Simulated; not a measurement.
# BeLa, PBE: a self-consistent calculation at fixed positions

Program: an electronic-structure code (development build), plane waves with its own PAW datasets. The cell is a known structure type with other elements put in, at an estimated volume. It was generated, and needn't be a real material.

## Input

Lengths are in Å, energies in eV and positions fractional. Keys for the starting density, mixing and convergence are left out.

```yaml
crystal:
  lattice:
    - [3.580348, 0.0, 0.0]
    - [0.0, 3.580348, 0.0]
    - [0.0, 0.0, 3.580348]
  atoms:
    - { symbol: Be, position: [0.0, 0.0, 0.0] }
    - { symbol: La, position: [0.5, 0.5, 0.5] }
kpoints:
  mp_grid: { grid: [5, 5, 5], shift: [0.5, 0.5, 0.5] }
magnetization:
  spin_polarized: false
scf:
  occupations: { method: gaussian, width: 0.243 }
  lower_state_search: "off"
hamiltonian:
  pseudopotentials: { kind: paw }
  xc: pbe
basis:
  ecutwfc: 420
```

## Result

- Free energy: -6342.3563 eV per cell, -3171.1781 eV per atom (its zero depends on the PAW datasets)
- Energy extrapolated to zero smearing: -6342.3194 eV per cell
- Valence electrons: 13
- k-points at the start of the run: 10
- Spin: not polarised

Electrons near each atom are the smooth valence density's integral over a sphere (radii in Å: Be 1.31, La 1.40). The spheres may overlap, only waves up to 11 Å⁻¹ are summed, and the values aren't ionic charges.

| Atom | Electrons |
|---|---|
| Be 1 | 1.56 |
| La 2 | 8.28 |

Long-wave Fourier components of the smooth valence density, as its integral over the cell times exp(-iG·r), in electrons:

| h k l | d, Å | Re | Im |
|---|---|---|---|
| 0 0 1 | 3.580 | -4.35 | 0.00 |
| 0 1 0 | 3.580 | -4.35 | 0.00 |
| 1 0 0 | 3.580 | -4.35 | 0.00 |
| 0 1 1 | 2.532 | 3.08 | 0.00 |
| 0 1 -1 | 2.532 | 3.08 | 0.00 |
| 1 0 1 | 2.532 | 3.08 | 0.00 |
| 1 0 -1 | 2.532 | 3.08 | 0.00 |
| 1 1 0 | 2.532 | 3.08 | 0.00 |
| 1 -1 0 | 2.532 | 3.08 | 0.00 |
| 1 1 1 | 2.067 | -1.68 | 0.00 |
| 1 1 -1 | 2.067 | -1.68 | 0.00 |
| 1 -1 1 | 2.067 | -1.68 | 0.00 |
| 1 -1 -1 | 2.067 | -1.68 | 0.00 |
| 0 0 2 | 1.790 | 0.81 | 0.00 |

This state isn't known to be the ground state.
